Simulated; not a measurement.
# Ga3Rh3Ho3, PBEsol: a self-consistent calculation at fixed positions

Program: an electronic-structure code (development build), plane waves with its own PAW datasets. The cell is a known structure type with other elements put in, then strained and with its atoms displaced. It was generated, and needn't be a real material.

## Input

Lengths are in Å, energies in eV and positions fractional. Keys for the starting density, mixing and convergence are left out.

```yaml
crystal:
  lattice:
    - [3.371584, 6.169781, -0.146379]
    - [-4.10682, 6.594269, -0.177983]
    - [0.015796, -0.093598, 3.732412]
  atoms:
    - { symbol: Ga, position: [0.728875, 0.274146, 0.512215] }
    - { symbol: Ga, position: [0.2672, 0.003998, 0.514621] }
    - { symbol: Ga, position: [0.006395, 0.730328, 0.49016] }
    - { symbol: Rh, position: [0.00221, 0.991327, 0.014884] }
    - { symbol: Ho, position: [0.423886, 0.583956, 0.007264] }
    - { symbol: Ho, position: [0.602872, 0.994871, 0.003361] }
    - { symbol: Ho, position: [0.018081, 0.399841, 0.999502] }
    - { symbol: Rh, position: [0.331411, 0.324059, 0.519093] }
    - { symbol: Rh, position: [0.690434, 0.653463, 0.495462] }
kpoints:
  mp_grid: { grid: [3, 3, 5], shift: [0.0, 0.5, 0.5] }
magnetization:
  spin_polarized: false
scf:
  occupations: { method: fermi_dirac }
  lower_state_search: "off"
hamiltonian:
  pseudopotentials: { kind: paw }
  xc: pbesol
basis:
  ecutwfc: 420
```

## Result

- Free energy: -63869.4844 eV per cell, -7096.6094 eV per atom (its zero depends on the PAW datasets)
- Energy extrapolated to zero smearing: -63868.4678 eV per cell
- Valence electrons: 153
- k-points at the start of the run: 23
- Spin: not polarised

Electrons near each atom are the smooth valence density's integral over a sphere (radii in Å: Ga 1.40, Rh 1.40, Ho 1.40). The spheres may overlap, only waves up to 11 Å⁻¹ are summed, and the values aren't ionic charges.

| Atom | Electrons |
|---|---|
| Ga 1 | 12.03 |
| Ga 2 | 12.02 |
| Ga 3 | 12.05 |
| Rh 4 | 16.20 |
| Ho 5 | 19.02 |
| Ho 6 | 19.03 |
| Ho 7 | 19.11 |
| Rh 8 | 16.33 |
| Rh 9 | 16.28 |

Long-wave Fourier components of the smooth valence density, as its integral over the cell times exp(-iG·r), in electrons:

| h k l | d, Å | Re | Im |
|---|---|---|---|
| 0 1 0 | 6.764 | -4.39 | -1.53 |
| 1 1 0 | 6.345 | -5.40 | 1.05 |
| 1 0 0 | 6.123 | -1.74 | 0.71 |
| 1 2 0 | 3.871 | 5.00 | 12.3 |
| 0 0 1 | 3.729 | 3.65 | 0.06 |
| 1 -1 0 | 3.721 | 9.92 | 5.98 |
| 2 1 0 | 3.510 | 2.03 | -5.65 |
| 0 2 0 | 3.382 | 18.0 | 1.90 |
| 0 1 -1 | 3.308 | 3.43 | 1.26 |
| 1 1 -1 | 3.287 | 6.72 | 2.60 |
| 0 1 1 | 3.224 | 9.75 | 0.36 |
| 1 0 -1 | 3.214 | 2.55 | 1.45 |
| 2 2 0 | 3.172 | 19.8 | -1.10 |
| 1 0 1 | 3.156 | 5.39 | -1.60 |

This state isn't known to be the ground state.
